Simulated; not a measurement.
# LiCs2Se6Ga, PBE: a self-consistent calculation at fixed positions

Program: an electronic-structure code (development build), plane waves with its own PAW datasets. The cell is a known structure type with other elements put in, at an estimated volume. It was generated, and needn't be a real material.

## Input

Lengths are in Å, energies in eV and positions fractional. Keys for the starting density, mixing and convergence are left out.

```yaml
crystal:
  lattice:
    - [3.600816, 6.236793, 0.0]
    - [-3.600816, 6.236793, 0.0]
    - [0.0, 0.0, 5.861338]
  atoms:
    - { symbol: Li, position: [0.0, 0.0, 0.5] }
    - { symbol: Cs, position: [0.3333, 0.3333, 0.2699] }
    - { symbol: Cs, position: [0.6666, 0.6667, 0.7301] }
    - { symbol: Se, position: [0.1388, 0.1392, 0.7618] }
    - { symbol: Se, position: [0.722, 0.1388, 0.7618] }
    - { symbol: Se, position: [0.1392, 0.722, 0.7618] }
    - { symbol: Se, position: [0.278, 0.8608, 0.2382] }
    - { symbol: Se, position: [0.8608, 0.8612, 0.2382] }
    - { symbol: Se, position: [0.8612, 0.278, 0.2382] }
    - { symbol: Ga, position: [0.0, 0.0, 0.0] }
kpoints:
  mp_grid: { grid: [3, 3, 3], shift: [0.0, 0.0, 0.5] }
magnetization:
  spin_polarized: false
scf:
  occupations: { method: fermi_dirac }
  lower_state_search: "off"
hamiltonian:
  pseudopotentials: { kind: paw }
  xc: pbe
basis:
  ecutwfc: 420
```

## Result

- Free energy: -48142.7305 eV per cell, -4814.2730 eV per atom (its zero depends on the PAW datasets)
- Energy extrapolated to zero smearing: -48142.5354 eV per cell
- Valence electrons: 130
- k-points at the start of the run: 10
- Spin: not polarised

Electrons near each atom are the smooth valence density's integral over a sphere (radii in Å: Li 1.40, Cs 1.40, Se 1.40, Ga 1.40). The spheres may overlap, only waves up to 11 Å⁻¹ are summed, and the values aren't ionic charges.

| Atom | Electrons |
|---|---|
| Li 1 | 3.90 |
| Cs 2 | 6.73 |
| Cs 3 | 6.73 |
| Se 4 | 15.04 |
| Se 5 | 15.04 |
| Se 6 | 15.04 |
| Se 7 | 15.04 |
| Se 8 | 15.04 |
| Se 9 | 15.04 |
| Ga 10 | 13.53 |

Long-wave Fourier components of the smooth valence density, as its integral over the cell times exp(-iG·r), in electrons:

| h k l | d, Å | Re | Im |
|---|---|---|---|
| 0 1 0 | 6.237 | 39.7 | 0.00 |
| 1 1 0 | 6.237 | 39.7 | 0.00 |
| 1 0 0 | 6.237 | 39.7 | 0.00 |
| 0 0 1 | 5.861 | 13.7 | 0.00 |
| 0 1 1 | 4.271 | 16.6 | 0.00 |
| 0 1 -1 | 4.271 | 5.42 | 0.00 |
| 1 0 1 | 4.271 | 16.7 | 0.00 |
| 1 0 -1 | 4.271 | 5.42 | 0.00 |
| 1 1 1 | 4.271 | 5.42 | 0.00 |
| 1 1 -1 | 4.271 | 16.7 | 0.00 |
| 1 2 0 | 3.601 | 2.39 | 0.12 |
| 1 -1 0 | 3.601 | 2.39 | 0.12 |
| 2 1 0 | 3.601 | 2.39 | -0.11 |
| 0 2 0 | 3.118 | -20.7 | 0.00 |

This state isn't known to be the ground state.
